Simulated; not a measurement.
# Ge4Dy2, PBE: a self-consistent calculation at fixed positions

Program: an electronic-structure code (development build), plane waves with its own PAW datasets. The cell is a known structure type with other elements put in, at an estimated volume. It was generated, and needn't be a real material.

## Input

Lengths are in Å, energies in eV and positions fractional. Keys for the starting density, mixing and convergence are left out.

```yaml
crystal:
  lattice:
    - [0.0, 4.09593352, 0.0]
    - [4.09593352, 0.0, 0.0]
    - [2.04796676, 2.04796676, -6.89887645]
  atoms:
    - { symbol: Ge, position: [0.415, 0.415, 0.17] }
    - { symbol: Ge, position: [0.165, 0.665, 0.67] }
    - { symbol: Ge, position: [0.335, 0.835, 0.33] }
    - { symbol: Ge, position: [0.585, 0.585, 0.83] }
    - { symbol: Dy, position: [0.0, 0.0, 0.0], spin: 5.0 }
    - { symbol: Dy, position: [0.75, 0.25, 0.5], spin: 5.0 }
kpoints:
  mp_grid: { grid: [5, 5, 3], shift: [0.0, 0.0, 0.5] }
magnetization:
  spin_polarized: true
scf:
  occupations: { method: cold, width: 0.1852 }
hamiltonian:
  pseudopotentials: { kind: paw }
  xc: pbe
basis:
  ecutwfc: 420
```

## Result

- Free energy: -38392.7217 eV per cell, -6398.7870 eV per atom (its zero depends on the PAW datasets)
- Energy extrapolated to zero smearing: -38392.7255 eV per cell
- Valence electrons: 96
- k-points at the start of the run: 38 (the crystal's symmetry wasn't imposed)
- Spin: collinear
- Total spin moment of the cell: about 9.0 μB

Electrons near each atom are the smooth valence density's integral over a sphere (radii in Å: Ge 1.40, Dy 1.40). The spheres may overlap, only waves up to 11 Å⁻¹ are summed, and the values aren't ionic charges. The spin moments are the program's own, from other spheres that don't overlap.

| Atom | Electrons | Spin moment, μB |
|---|---|---|
| Ge 1 | 13.33 | -0.01 |
| Ge 2 | 13.33 | -0.01 |
| Ge 3 | 13.32 | -0.01 |
| Ge 4 | 13.32 | -0.01 |
| Dy 5 | 18.00 | 4.55 |
| Dy 6 | 18.00 | 4.55 |

Long-wave Fourier components of the smooth valence density, as the integral over the cell of the density times exp(-iG·r), in electrons:

| h k l | d, Å | Re | Im |
|---|---|---|---|
| 0 1 0 | 3.927 | -4.16 | 4.16 |
| 0 1 1 | 3.927 | -4.15 | -4.16 |
| 1 0 0 | 3.927 | -4.16 | -4.16 |
| 1 0 1 | 3.927 | -4.16 | 4.16 |
| 0 0 2 | 3.449 | 5.20 | 0.00 |
| 0 1 2 | 3.059 | 13.3 | -13.3 |
| 0 1 -1 | 3.059 | 13.3 | 13.3 |
| 1 0 2 | 3.059 | 13.3 | 13.3 |
| 1 0 -1 | 3.059 | 13.3 | -13.3 |
| 1 1 0 | 2.671 | 40.4 | 0.00 |
| 1 1 2 | 2.671 | 40.4 | -0.01 |
| 1 -1 1 | 2.671 | 40.4 | 0.00 |
| 1 -1 -1 | 2.671 | 40.4 | 0.01 |
| 0 1 3 | 2.289 | 24.5 | 24.5 |

This state isn't known to be the ground state. An open f shell has many self-consistent states, and a run often ends in a higher one.
